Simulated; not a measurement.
# Li6W8, r2SCAN: a self-consistent calculation at fixed positions

Program: an electronic-structure code (development build), plane waves with its own PAW datasets. The cell is a known structure type with other elements put in, at an estimated volume. It was generated, and needn't be a real material.

## Input

Lengths are in Å, energies in eV and positions fractional. Keys for the starting density, mixing and convergence are left out.

```yaml
crystal:
  lattice:
    - [-3.553514, 3.553514, 3.553514]
    - [3.553514, -3.553514, 3.553514]
    - [3.553514, 3.553514, -3.553514]
  atoms:
    - { symbol: Li, position: [0.25, 0.625, 0.375] }
    - { symbol: Li, position: [0.375, 0.25, 0.625] }
    - { symbol: Li, position: [0.75, 0.875, 0.125] }
    - { symbol: Li, position: [0.125, 0.75, 0.875] }
    - { symbol: Li, position: [0.625, 0.375, 0.25] }
    - { symbol: Li, position: [0.875, 0.125, 0.75] }
    - { symbol: W, position: [0.144, 0.144, 0.144] }
    - { symbol: W, position: [0.856, 0.5, 0.0] }
    - { symbol: W, position: [0.5, 0.0, 0.356] }
    - { symbol: W, position: [0.0, 0.856, 0.5] }
    - { symbol: W, position: [0.356, 0.5, 0.0] }
    - { symbol: W, position: [0.644, 0.644, 0.644] }
    - { symbol: W, position: [0.0, 0.356, 0.5] }
    - { symbol: W, position: [0.5, 0.0, 0.856] }
kpoints:
  mp_grid: { grid: [4, 4, 4], shift: [0.0, 0.0, 0.0] }
magnetization:
  spin_polarized: false
scf:
  occupations: { method: fermi_dirac }
  lower_state_search: "off"
hamiltonian:
  pseudopotentials: { kind: paw }
  xc: r2scan
basis:
  ecutwfc: 500
```

## Result

- Free energy: -84394.2387 eV per cell, -6028.1599 eV per atom (its zero depends on the PAW datasets)
- Energy extrapolated to zero smearing: -84394.0737 eV per cell
- Valence electrons: 130
- k-points at the start of the run: 8
- Spin: not polarised

Electrons near each atom are the smooth valence density's integral over a sphere (radii in Å: Li 1.40, W 1.40). The spheres may overlap, only waves up to 11 Å⁻¹ are summed, and the values aren't ionic charges.

| Atom | Electrons |
|---|---|
| Li 1 | 4.33 |
| Li 2 | 4.33 |
| Li 3 | 4.33 |
| Li 4 | 4.33 |
| Li 5 | 4.33 |
| Li 6 | 4.33 |
| W 7 | 12.48 |
| W 8 | 12.48 |
| W 9 | 12.48 |
| W 10 | 12.48 |
| W 11 | 12.48 |
| W 12 | 12.48 |
| W 13 | 12.48 |
| W 14 | 12.48 |

Long-wave Fourier components of the smooth valence density, as its integral over the cell times exp(-iG·r), in electrons:

| h k l | d, Å | Re | Im |
|---|---|---|---|
| 0 1 1 | 2.901 | -13.8 | -8.27 |
| 0 1 -2 | 2.901 | -13.8 | -8.27 |
| 0 2 -1 | 2.901 | 13.8 | -8.27 |
| 1 0 1 | 2.901 | -13.8 | -8.27 |
| 1 0 -2 | 2.901 | 13.8 | 8.27 |
| 1 1 0 | 2.901 | -13.8 | -8.27 |
| 1 1 -2 | 2.901 | 13.8 | 8.27 |
| 1 -2 0 | 2.901 | -13.8 | -8.27 |
| 1 -2 1 | 2.901 | 13.8 | 8.27 |
| 2 0 -1 | 2.901 | -13.8 | 8.27 |
| 2 -1 0 | 2.901 | 13.8 | -8.27 |
| 2 -1 -1 | 2.901 | 13.8 | -8.27 |
| 0 0 2 | 2.513 | 13.9 | 0.00 |
| 0 2 0 | 2.513 | 13.9 | 0.00 |

This state isn't known to be the ground state.
